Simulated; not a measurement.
# Bi, r2SCAN: a self-consistent calculation at fixed positions

Program: an electronic-structure code (development build), plane waves with its own PAW datasets. The system is an isolated atom, molecule or cluster in a periodic box.

## Input

Lengths are in Å, energies in eV and positions fractional. Keys for the starting density, mixing and convergence are left out.

```yaml
crystal:
  lattice:
    - [9.001764, 0.0, 0.0]
    - [0.0, 11.717147, 0.0]
    - [0.0, 0.0, 11.961562]
  atoms:
    - { symbol: Bi, position: [0.784951, 0.722637, 0.135956] }
kpoints:
  mp_grid: { grid: [1, 1, 1], shift: [0.0, 0.0, 0.0] }
magnetization:
  spin_polarized: false
scf:
  occupations: { method: fermi_dirac, width: 0.0397 }
  lower_state_search: "off"
hamiltonian:
  pseudopotentials: { kind: paw }
  xc: r2scan
basis:
  ecutwfc: 500
```

## Result

- Free energy: -12406.9375 eV per cell, -12406.9375 eV per atom (its zero depends on the PAW datasets)
- Energy extrapolated to zero smearing: -12406.8549 eV per cell
- Valence electrons: 15
- k-points at the start of the run: 1
- Spin: not polarised

Electrons near each atom are the smooth valence density's integral over a sphere (radii in Å: Bi 1.40). The spheres may overlap, only waves up to 11 Å⁻¹ are summed, and the values aren't ionic charges.

| Atom | Electrons |
|---|---|
| Bi 1 | 12.64 |

Long-wave Fourier components of the smooth valence density, as its integral over the cell times exp(-iG·r), in electrons:

| h k l | d, Å | Re | Im |
|---|---|---|---|
| 0 0 1 | 11.962 | 9.36 | -10.7 |
| 0 1 0 | 11.717 | -2.43 | 14.0 |
| 1 0 0 | 9.002 | 2.99 | 13.4 |
| 0 1 1 | 8.370 | 8.54 | 10.5 |
| 0 1 -1 | 8.370 | -11.6 | 7.02 |
| 1 0 1 | 7.193 | 11.5 | 6.25 |
| 1 0 -1 | 7.193 | -7.77 | 10.6 |
| 1 1 0 | 7.138 | -13.1 | 0.62 |
| 1 -1 0 | 7.138 | 12.1 | -4.99 |
| 1 1 1 | 6.130 | -7.75 | 9.80 |
| 1 1 -1 | 6.130 | -8.64 | -9.02 |
| 1 -1 1 | 6.130 | 3.99 | -11.8 |
| 1 -1 -1 | 6.130 | 11.2 | 5.58 |
| 0 0 2 | 5.981 | -1.70 | -12.3 |

This state isn't known to be the ground state.
